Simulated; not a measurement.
# As8Si2, r2SCAN: a self-consistent calculation at fixed positions

Program: an electronic-structure code (development build), plane waves with its own PAW datasets. The cell is a known structure type with other elements put in, then strained and with its atoms displaced. It was generated, and needn't be a real material.

## Input

Lengths are in Å, energies in eV and positions fractional. Keys for the starting density, mixing and convergence are left out.

```yaml
crystal:
  lattice:
    - [-0.103312, 4.739964, 0.026613]
    - [5.549727, -2.49082, -0.011852]
    - [-1.771898, 2.360913, -8.257134]
  atoms:
    - { symbol: As, position: [0.081381, 0.958923, 0.69797] }
    - { symbol: As, position: [0.808187, 0.021707, 0.352522] }
    - { symbol: As, position: [0.445302, 0.286404, 0.439805] }
    - { symbol: As, position: [0.59377, 0.754142, 0.570559] }
    - { symbol: As, position: [0.406685, 0.720822, 0.907298] }
    - { symbol: As, position: [0.5301, 0.241749, 0.110399] }
    - { symbol: Si, position: [0.208917, 0.645697, 0.262799] }
    - { symbol: Si, position: [0.862678, 0.376775, 0.658026] }
    - { symbol: As, position: [0.15081, 0.247577, 0.974797] }
    - { symbol: As, position: [0.842392, 0.773664, 0.060171] }
kpoints:
  mp_grid: { grid: [4, 4, 2], shift: [0.5, 0.5, 0.0] }
magnetization:
  spin_polarized: false
scf:
  occupations: { method: fermi_dirac, width: 0.0821 }
  lower_state_search: "off"
hamiltonian:
  pseudopotentials: { kind: paw }
  xc: r2scan
basis:
  ecutwfc: 500
```

## Result

- Free energy: -40187.7311 eV per cell, -4018.7731 eV per atom (its zero depends on the PAW datasets)
- Energy extrapolated to zero smearing: -40187.6687 eV per cell
- Valence electrons: 128
- k-points at the start of the run: 16
- Spin: not polarised

Electrons near each atom are the smooth valence density's integral over a sphere (radii in Å: As 1.40, Si 1.40). The spheres may overlap, only waves up to 11 Å⁻¹ are summed, and the values aren't ionic charges.

| Atom | Electrons |
|---|---|
| As 1 | 13.89 |
| As 2 | 13.96 |
| As 3 | 13.85 |
| As 4 | 13.94 |
| As 5 | 13.84 |
| As 6 | 13.88 |
| Si 7 | 2.72 |
| Si 8 | 2.69 |
| As 9 | 13.99 |
| As 10 | 13.90 |

Long-wave Fourier components of the smooth valence density, as its integral over the cell times exp(-iG·r), in electrons:

| h k l | d, Å | Re | Im |
|---|---|---|---|
| 0 0 1 | 8.270 | 8.69 | -1.83 |
| 0 1 0 | 5.378 | 19.8 | 1.78 |
| 0 1 -1 | 4.999 | 11.9 | 0.17 |
| 1 -1 1 | 4.340 | -7.65 | 1.57 |
| 1 0 0 | 4.223 | -12.8 | 3.41 |
| 1 -1 0 | 4.184 | 33.4 | 5.14 |
| 0 1 1 | 4.139 | -25.8 | 0.87 |
| 0 0 2 | 4.135 | 27.4 | -3.55 |
| 1 0 1 | 4.041 | 25.4 | -4.10 |
| 0 1 -2 | 3.659 | -19.4 | -3.22 |
| 1 -1 2 | 3.573 | -9.97 | -0.76 |
| 1 0 -1 | 3.532 | -8.65 | -17.7 |
| 1 -1 -1 | 3.326 | 4.39 | -4.38 |
| 1 0 2 | 3.233 | -5.61 | -2.99 |

This state isn't known to be the ground state.
